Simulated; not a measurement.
# SiH3, r2SCAN: a self-consistent calculation at fixed positions

Program: an electronic-structure code (development build), plane waves with its own PAW datasets. The system is an isolated atom, molecule or cluster in a periodic box.

## Input

Lengths are in Å, energies in eV and positions fractional. Keys for the starting density, mixing and convergence are left out.

```yaml
crystal:
  lattice:
    - [9.08129, 0.0, 0.0]
    - [0.0, 9.764326, 0.0]
    - [0.0, 0.0, 10.570357]
  atoms:
    - { symbol: Si, position: [0.457814225, 0.538951835, 0.511883419], spin: 1.0 }
    - { symbol: H, position: [0.542185775, 0.600993683, 0.607247925], spin: 0.0 }
    - { symbol: H, position: [0.501219518, 0.597749457, 0.392752075], spin: 0.0 }
    - { symbol: H, position: [0.482812765, 0.399006317, 0.507995843], spin: 0.0 }
kpoints:
  mp_grid: { grid: [1, 1, 1], shift: [0.0, 0.0, 0.0] }
magnetization:
  spin_polarized: true
scf:
  occupations: { method: gaussian, width: 0.1169 }
hamiltonian:
  pseudopotentials: { kind: paw }
  xc: r2scan
basis:
  ecutwfc: 500
```

## Result

- Free energy: -684.9887 eV per cell, -171.2472 eV per atom (its zero depends on the PAW datasets)
- Energy extrapolated to zero smearing: -684.9887 eV per cell
- Valence electrons: 7
- k-points at the start of the run: 1
- Spin: collinear
- Total spin moment of the cell: about 1.0 μB

Electrons near each atom are the smooth valence density's integral over a sphere (radii in Å: Si 1.40, H 0.66). The spheres may overlap, only waves up to 11 Å⁻¹ are summed, and the values aren't ionic charges. The spin moments are the program's own, from other spheres that don't overlap.

| Atom | Electrons | Spin moment, μB |
|---|---|---|
| Si 1 | 3.89 | 0.05 |
| H 2 | 0.77 | 0.01 |
| H 3 | 0.75 | 0.01 |
| H 4 | 0.78 | 0.01 |

Long-wave Fourier components of the smooth valence density, as its integral over the cell times exp(-iG·r), in electrons:

| h k l | d, Å | Re | Im |
|---|---|---|---|
| 0 0 1 | 10.570 | -6.06 | 0.31 |
| 0 1 0 | 9.764 | -5.76 | 1.42 |
| 1 0 0 | 9.081 | -6.17 | -0.73 |
| 0 1 1 | 7.173 | 4.97 | -1.32 |
| 0 1 -1 | 7.173 | 5.04 | -0.81 |
| 1 0 1 | 6.888 | 5.26 | 0.46 |
| 1 0 -1 | 6.888 | 5.42 | 0.94 |
| 1 1 0 | 6.650 | 5.06 | -0.60 |
| 1 -1 0 | 6.650 | 5.09 | 1.87 |
| 1 1 1 | 5.629 | -4.33 | 0.42 |
| 1 1 -1 | 5.629 | -4.48 | 0.18 |
| 1 -1 1 | 5.629 | -4.36 | -1.25 |
| 1 -1 -1 | 5.629 | -4.45 | -1.79 |
| 0 0 2 | 5.285 | 3.85 | -0.47 |

This state isn't known to be the ground state.
